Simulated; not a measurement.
# Tb2TePb5, PBE: a self-consistent calculation at fixed positions

Program: an electronic-structure code (development build), plane waves with its own PAW datasets. The cell is a crystal's, with a point defect. It was generated, and needn't be a real material.

## Input

Lengths are in Å, energies in eV and positions fractional. Keys for the starting density, mixing and convergence are left out.

```yaml
crystal:
  lattice:
    - [4.875015, -0.049664, -4.77923]
    - [-0.014869, 4.80115, 0.034795]
    - [4.819015, 0.019925, 4.72323]
  atoms:
    - { symbol: Tb, position: [0.998428, 0.052954, 0.999003] }
    - { symbol: Tb, position: [0.484955, 0.019918, 0.49564] }
    - { symbol: Te, position: [0.285185, 0.516894, 0.702087] }
    - { symbol: Pb, position: [0.777457, 0.445776, 0.200467] }
    - { symbol: Pb, position: [0.993917, 0.0292, 0.53803] }
    - { symbol: Pb, position: [0.484033, 0.992767, 0.02265] }
    - { symbol: Pb, position: [0.26416, 0.507762, 0.292757] }
    - { symbol: Pb, position: [0.784586, 0.486713, 0.698366] }
kpoints:
  mp_grid: { grid: [3, 4, 3], shift: [0.5, 0.0, 0.5] }
magnetization:
  spin_polarized: false
scf:
  occupations: { method: fermi_dirac }
  lower_state_search: "off"
hamiltonian:
  pseudopotentials: { kind: paw }
  xc: pbe
basis:
  ecutwfc: 420
```

## Result

- Free energy: -86390.8810 eV per cell, -10798.8601 eV per atom (its zero depends on the PAW datasets)
- Energy extrapolated to zero smearing: -86390.0688 eV per cell
- Valence electrons: 124
- k-points at the start of the run: 19
- Spin: not polarised

Electrons near each atom are the smooth valence density's integral over a sphere (radii in Å: Tb 1.40, Te 1.40, Pb 1.40). The spheres may overlap, only waves up to 11 Å⁻¹ are summed, and the values aren't ionic charges.

| Atom | Electrons |
|---|---|
| Tb 1 | 16.94 |
| Tb 2 | 16.95 |
| Te 3 | 14.19 |
| Pb 4 | 12.12 |
| Pb 5 | 12.16 |
| Pb 6 | 12.06 |
| Pb 7 | 12.16 |
| Pb 8 | 12.12 |

Long-wave Fourier components of the smooth valence density, as its integral over the cell times exp(-iG·r), in electrons:

| h k l | d, Å | Re | Im |
|---|---|---|---|
| 1 0 0 | 6.825 | 0.61 | -4.25 |
| 0 0 1 | 6.746 | -7.34 | 2.53 |
| 1 0 1 | 4.847 | 11.8 | 9.81 |
| 0 1 0 | 4.801 | 6.69 | -10.9 |
| 1 0 -1 | 4.751 | 8.94 | 3.32 |
| 1 -1 0 | 3.954 | -6.49 | 6.76 |
| 0 1 1 | 3.923 | 3.24 | -3.58 |
| 0 1 -1 | 3.900 | 8.27 | -0.29 |
| 1 1 0 | 3.900 | 4.56 | -5.23 |
| 1 -1 1 | 3.421 | 5.33 | 5.89 |
| 2 0 0 | 3.413 | 8.52 | 17.5 |
| 1 -1 -1 | 3.401 | 8.71 | -6.04 |
| 1 1 1 | 3.401 | 6.60 | -6.22 |
| 0 0 2 | 3.373 | 11.4 | -16.9 |

This state isn't known to be the ground state.
